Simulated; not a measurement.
# Ca2Au4O8N, a composed functional: a self-consistent calculation at fixed positions

Program: an electronic-structure code (development build), plane waves with its own PAW datasets. The cell is a crystal's, with a point defect. It was generated, and needn't be a real material.

## Input

Lengths are in Å, energies in eV and positions fractional. Keys for the starting density, mixing and convergence are left out.

```yaml
crystal:
  lattice:
    - [-0.065297, 6.241552, 0.01986]
    - [6.195569, -0.065297, 0.027781]
    - [3.041834, 3.07147, -5.037705]
  atoms:
    - { symbol: Ca, position: [0.354065, 0.119382, 0.756551] }
    - { symbol: Ca, position: [0.623647, 0.875734, 0.242754] }
    - { symbol: Au, position: [0.493875, 0.485833, 0.001078] }
    - { symbol: Au, position: [0.993713, 0.489597, 0.481024] }
    - { symbol: Au, position: [0.995108, 0.468655, 0.982958] }
    - { symbol: Au, position: [0.013525, 0.980125, 0.472083] }
    - { symbol: O, position: [0.370992, 0.470764, 0.343419] }
    - { symbol: O, position: [0.982813, 0.260236, 0.857991] }
    - { symbol: O, position: [0.785492, 0.17214, 0.345186] }
    - { symbol: O, position: [0.661998, 0.871581, 0.860511] }
    - { symbol: O, position: [0.625195, 0.522263, 0.642709] }
    - { symbol: O, position: [0.036525, 0.704432, 0.13889] }
    - { symbol: O, position: [0.235001, 0.822231, 0.649649] }
    - { symbol: O, position: [0.324303, 0.136443, 0.152732] }
    - { symbol: "N", position: [0.931573, 0.860599, 0.854354] }
kpoints:
  mp_grid: { grid: [4, 4, 4], shift: [0.5, 0.5, 0.0] }
magnetization:
  spin_polarized: false
scf:
  occupations: { method: fermi_dirac }
  lower_state_search: "off"
hamiltonian:
  pseudopotentials: { kind: paw }
  xc: { exchange: rpw86, correlation: none }
basis:
  ecutwfc: 420
```

## Result

- Free energy: -60907.5155 eV per cell, -4060.5010 eV per atom (its zero depends on the PAW datasets)
- Energy extrapolated to zero smearing: -60907.4141 eV per cell
- Valence electrons: 149
- k-points at the start of the run: 32
- Spin: not polarised

Electrons near each atom are the smooth valence density's integral over a sphere (radii in Å: Ca 1.40, Au 1.40, O 0.95, N 1.02). The spheres may overlap, only waves up to 11 Å⁻¹ are summed, and the values aren't ionic charges.

| Atom | Electrons |
|---|---|
| Ca 1 | 8.42 |
| Ca 2 | 8.43 |
| Au 3 | 18.14 |
| Au 4 | 17.98 |
| Au 5 | 18.30 |
| Au 6 | 18.16 |
| O 7 | 5.63 |
| O 8 | 5.73 |
| O 9 | 5.64 |
| O 10 | 5.59 |
| O 11 | 5.62 |
| O 12 | 5.66 |
| O 13 | 5.60 |
| O 14 | 5.77 |
| N 15 | 4.69 |

Long-wave Fourier components of the smooth valence density, as its integral over the cell times exp(-iG·r), in electrons:

| h k l | d, Å | Re | Im |
|---|---|---|---|
| 1 0 0 | 5.328 | 24.8 | -0.86 |
| 0 1 0 | 5.305 | -17.8 | -0.69 |
| 1 0 1 | 5.296 | -18.7 | 1.97 |
| 0 1 1 | 5.262 | -20.7 | -2.46 |
| 0 0 1 | 5.061 | 4.29 | -0.26 |
| 1 -1 0 | 4.443 | 3.98 | -1.30 |
| 1 1 1 | 4.351 | -0.85 | 1.39 |
| 1 -1 1 | 3.342 | 10.2 | 4.62 |
| 1 -1 -1 | 3.336 | -5.66 | 2.15 |
| 1 1 0 | 3.317 | -5.61 | -0.12 |
| 1 1 2 | 3.281 | 4.32 | -2.47 |
| 2 0 1 | 3.120 | 8.80 | 1.67 |
| 0 2 1 | 3.097 | -12.2 | 0.34 |
| 1 0 -1 | 2.976 | -17.4 | 0.45 |

This state isn't known to be the ground state.
